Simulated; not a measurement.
# LaO6N3F6Cs2Cu, PBE: a self-consistent calculation at fixed positions

Program: an electronic-structure code (development build), plane waves with its own PAW datasets. The cell is a stack of two films. It was generated, and needn't be a real material.

## Input

Lengths are in Å, energies in eV and positions fractional. Keys for the starting density, mixing and convergence are left out.

```yaml
crystal:
  lattice:
    - [6.30772, 0.025686, -0.022917]
    - [-2.952016, -5.586116, -0.001714]
    - [-0.033404, 0.020357, 9.166068]
  atoms:
    - { symbol: La, position: [0.166651, 0.676558, 0.227442] }
    - { symbol: O, position: [0.12492, 0.041535, 0.172843] }
    - { symbol: O, position: [0.529299, 0.624147, 0.18128] }
    - { symbol: O, position: [0.813395, 0.327449, 0.341242] }
    - { symbol: O, position: [0.033574, 0.285226, 0.055309] }
    - { symbol: O, position: [0.790944, 0.55838, 0.043403] }
    - { symbol: O, position: [0.486191, 0.99025, 0.36741] }
    - { symbol: "N", position: [0.042311, 0.081366, 0.06593] }
    - { symbol: "N", position: [0.596135, 0.573564, 0.06563] }
    - { symbol: "N", position: [0.636948, 0.155075, 0.290234] }
    - { symbol: F, position: [0.889198, 0.892525, 0.495858] }
    - { symbol: F, position: [0.305416, 0.503448, 0.819507] }
    - { symbol: F, position: [0.890218, 0.266451, 0.492032] }
    - { symbol: F, position: [0.694866, 0.485768, 0.810038] }
    - { symbol: F, position: [0.303609, 0.096979, 0.813544] }
    - { symbol: F, position: [0.522741, 0.891423, 0.489917] }
    - { symbol: Cs, position: [0.428571, 0.351348, 0.517984] }
    - { symbol: Cs, position: [0.766045, 0.011925, 0.79862] }
    - { symbol: Cu, position: [0.45517, 0.365234, 0.928924] }
kpoints:
  mp_grid: { grid: [3, 3, 2], shift: [0.5, 0.0, 0.0] }
magnetization:
  spin_polarized: false
scf:
  occupations: { method: fermi_dirac }
  lower_state_search: "off"
hamiltonian:
  pseudopotentials: { kind: paw }
  xc: pbe
basis:
  ecutwfc: 420
```

## Result

- Free energy: -33606.0615 eV per cell, -1768.7401 eV per atom (its zero depends on the PAW datasets)
- Energy extrapolated to zero smearing: -33605.8355 eV per cell
- Valence electrons: 141
- k-points at the start of the run: 10
- Spin: not polarised

Electrons near each atom are the smooth valence density's integral over a sphere (radii in Å: La 1.40, O 0.95, N 1.02, F 0.96, Cs 1.40, Cu 1.40). The spheres may overlap, only waves up to 11 Å⁻¹ are summed, and the values aren't ionic charges.

| Atom | Electrons |
|---|---|
| La 1 | 8.09 |
| O 2 | 6.11 |
| O 3 | 5.99 |
| O 4 | 6.07 |
| O 5 | 5.83 |
| O 6 | 5.87 |
| O 7 | 6.25 |
| N 8 | 6.05 |
| N 9 | 6.15 |
| N 10 | 6.18 |
| F 11 | 6.59 |
| F 12 | 6.68 |
| F 13 | 6.65 |
| F 14 | 6.75 |
| F 15 | 6.68 |
| F 16 | 6.82 |
| Cs 17 | 6.71 |
| Cs 18 | 6.71 |
| Cu 19 | 20.28 |

Long-wave Fourier components of the smooth valence density, as its integral over the cell times exp(-iG·r), in electrons:

| h k l | d, Å | Re | Im |
|---|---|---|---|
| 0 0 1 | 9.166 | 16.6 | -6.18 |
| 0 1 0 | 5.574 | -10.3 | -23.2 |
| 1 0 0 | 5.565 | -20.6 | 5.79 |
| 1 -1 0 | 5.414 | 19.1 | -3.72 |
| 1 0 -1 | 4.775 | -8.56 | 0.35 |
| 0 1 -1 | 4.772 | -35.7 | -1.00 |
| 0 1 1 | 4.753 | -15.7 | -16.2 |
| 1 0 1 | 4.739 | -2.96 | -24.5 |
| 1 -1 -1 | 4.669 | 25.2 | -33.6 |
| 1 -1 1 | 4.653 | 35.0 | 5.06 |
| 0 0 2 | 4.583 | 11.7 | 20.1 |
| 1 0 -2 | 3.553 | 1.20 | 32.5 |
| 0 1 -2 | 3.548 | -19.4 | -6.40 |
| 0 1 2 | 3.532 | 13.4 | -13.1 |

This state isn't known to be the ground state.
